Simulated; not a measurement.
# TmB2Co3, PBE: a self-consistent calculation at fixed positions

Program: an electronic-structure code (development build), plane waves with its own PAW datasets. The cell is strained, with displaced atoms. It was generated, and needn't be a real material.

## Input

Lengths are in Å, energies in eV and positions fractional. Keys for the starting density, mixing and convergence are left out.

```yaml
crystal:
  lattice:
    - [2.559297, 4.235937, 0.017962]
    - [-2.568774, 4.241408, -0.050549]
    - [0.041441, -0.011381, 3.038944]
  atoms:
    - { symbol: Tm, position: [0.99425, 0.951708, 0.953842] }
    - { symbol: B, position: [0.356764, 0.347363, 0.002671] }
    - { symbol: B, position: [0.632144, 0.650419, 0.016595] }
    - { symbol: Co, position: [0.512855, 0.46253, 0.421851] }
    - { symbol: Co, position: [0.507702, 0.030256, 0.498683] }
    - { symbol: Co, position: [0.978253, 0.499508, 0.522595] }
kpoints:
  mp_grid: { grid: [4, 4, 6], shift: [0.5, 0.0, 0.5] }
magnetization:
  spin_polarized: false
scf:
  occupations: { method: cold, width: 0.0712 }
  lower_state_search: "off"
hamiltonian:
  pseudopotentials: { kind: paw }
  xc: pbe
basis:
  ecutwfc: 420
```

## Result

- Free energy: -28602.0622 eV per cell, -4767.0104 eV per atom (its zero depends on the PAW datasets)
- Energy extrapolated to zero smearing: -28602.0761 eV per cell
- Valence electrons: 80
- k-points at the start of the run: 48
- Spin: not polarised

Electrons near each atom are the smooth valence density's integral over a sphere (radii in Å: Tm 1.40, B 1.15, Co 1.39). The spheres may overlap, only waves up to 11 Å⁻¹ are summed, and the values aren't ionic charges.

| Atom | Electrons |
|---|---|
| Tm 1 | 21.15 |
| B 2 | 3.40 |
| B 3 | 3.09 |
| Co 4 | 17.97 |
| Co 5 | 17.32 |
| Co 6 | 17.13 |

Long-wave Fourier components of the smooth valence density, as the integral over the cell of the density times exp(-iG·r), in electrons:

| h k l | d, Å | Re | Im |
|---|---|---|---|
| 0 1 0 | 4.391 | 1.03 | -0.62 |
| 1 0 0 | 4.383 | 1.38 | 4.48 |
| 1 1 0 | 4.239 | 2.43 | 9.84 |
| 0 0 1 | 3.038 | -18.4 | 0.00 |
| 1 -1 0 | 2.563 | 3.82 | -10.5 |
| 0 1 -1 | 2.530 | 24.0 | 1.03 |
| 1 0 1 | 2.520 | 22.5 | 8.77 |
| 1 1 -1 | 2.478 | 24.6 | 4.82 |
| 1 2 0 | 2.477 | 3.29 | 10.4 |
| 1 0 -1 | 2.475 | 22.0 | -13.6 |
| 2 1 0 | 2.473 | 3.24 | -1.92 |
| 0 1 1 | 2.467 | 18.9 | 15.8 |
| 1 1 1 | 2.461 | 23.8 | -1.28 |
| 0 2 0 | 2.195 | 38.9 | 8.01 |

This state isn't known to be the ground state. Spin polarisation was switched off, and a magnetic state may lie much lower.
